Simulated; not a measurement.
# I2N2Ca4Pt2Ni6, PBE: a self-consistent calculation at fixed positions

Program: an electronic-structure code (development build), plane waves with its own PAW datasets. The cell is a stack of two films. It was generated, and needn't be a real material.

## Input

Lengths are in Å, energies in eV and positions fractional. Keys for the starting density, mixing and convergence are left out.

```yaml
crystal:
  lattice:
    - [3.658897, 0.006638, -0.004291]
    - [1.836056, 3.648029, 0.010204]
    - [-0.03169, 0.091598, 27.027136]
  atoms:
    - { symbol: I, position: [0.03755, 0.854102, 0.659784] }
    - { symbol: I, position: [0.409239, 0.159551, 0.30254] }
    - { symbol: "N", position: [0.553898, 0.528218, 0.109205] }
    - { symbol: "N", position: [0.649655, 0.550009, 0.476346] }
    - { symbol: Ca, position: [0.982631, 0.869087, 0.176791] }
    - { symbol: Ca, position: [0.299181, 0.242462, 0.552559] }
    - { symbol: Ca, position: [0.061256, 0.829091, 0.424824] }
    - { symbol: Ca, position: [0.336036, 0.153817, 0.061386] }
    - { symbol: Pt, position: [0.706344, 0.294988, 0.862277] }
    - { symbol: Pt, position: [0.450142, 0.724864, 0.980726] }
    - { symbol: Ni, position: [0.941464, 0.798765, 0.819686] }
    - { symbol: Ni, position: [0.82442, 0.996908, 0.956647] }
    - { symbol: Ni, position: [0.671096, 0.475494, 0.764452] }
    - { symbol: Ni, position: [0.351307, 0.983148, 0.890498] }
    - { symbol: Ni, position: [0.251106, 0.13708, 0.788529] }
    - { symbol: Ni, position: [0.208283, 0.489876, 0.924556] }
kpoints:
  mp_grid: { grid: [6, 5, 1], shift: [0.0, 0.5, 0.0] }
magnetization:
  spin_polarized: false
scf:
  occupations: { method: fermi_dirac }
  lower_state_search: "off"
hamiltonian:
  pseudopotentials: { kind: paw }
  xc: pbe
basis:
  ecutwfc: 420
```

## Result

- Free energy: -83142.0823 eV per cell, -5196.3801 eV per atom (its zero depends on the PAW datasets)
- Energy extrapolated to zero smearing: -83141.7364 eV per cell
- Valence electrons: 228
- k-points at the start of the run: 16
- Spin: not polarised

Electrons near each atom are the smooth valence density's integral over a sphere (radii in Å: I 1.40, N 1.02, Ca 1.40, Pt 1.40, Ni 1.38). The spheres may overlap, only waves up to 11 Å⁻¹ are summed, and the values aren't ionic charges.

| Atom | Electrons |
|---|---|
| I 1 | 15.02 |
| I 2 | 15.04 |
| N 3 | 4.48 |
| N 4 | 4.46 |
| Ca 5 | 8.29 |
| Ca 6 | 8.25 |
| Ca 7 | 8.39 |
| Ca 8 | 8.49 |
| Pt 9 | 17.44 |
| Pt 10 | 17.46 |
| Ni 11 | 18.06 |
| Ni 12 | 18.64 |
| Ni 13 | 17.59 |
| Ni 14 | 18.41 |
| Ni 15 | 17.92 |
| Ni 16 | 18.57 |

Long-wave Fourier components of the smooth valence density, as its integral over the cell times exp(-iG·r), in electrons:

| h k l | d, Å | Re | Im |
|---|---|---|---|
| 0 0 1 | 27.027 | 69.7 | 72.1 |
| 0 0 2 | 13.513 | -1.35 | 66.8 |
| 0 0 3 | 9.009 | -14.6 | 22.0 |
| 0 0 4 | 6.757 | -0.83 | 0.50 |
| 0 0 5 | 5.405 | 1.16 | 13.8 |
| 0 0 6 | 4.504 | 1.61 | 46.3 |
| 0 0 7 | 3.861 | -17.9 | 5.14 |
| 0 1 0 | 3.645 | 25.8 | 1.92 |
| 0 1 1 | 3.615 | 6.05 | 3.05 |
| 0 1 -1 | 3.609 | 10.4 | 4.76 |
| 0 1 2 | 3.525 | 7.12 | 21.5 |
| 0 1 -2 | 3.513 | -10.7 | 5.86 |
| 0 1 3 | 3.387 | 13.4 | 26.4 |
| 0 0 8 | 3.378 | -29.9 | -28.2 |

This state isn't known to be the ground state.
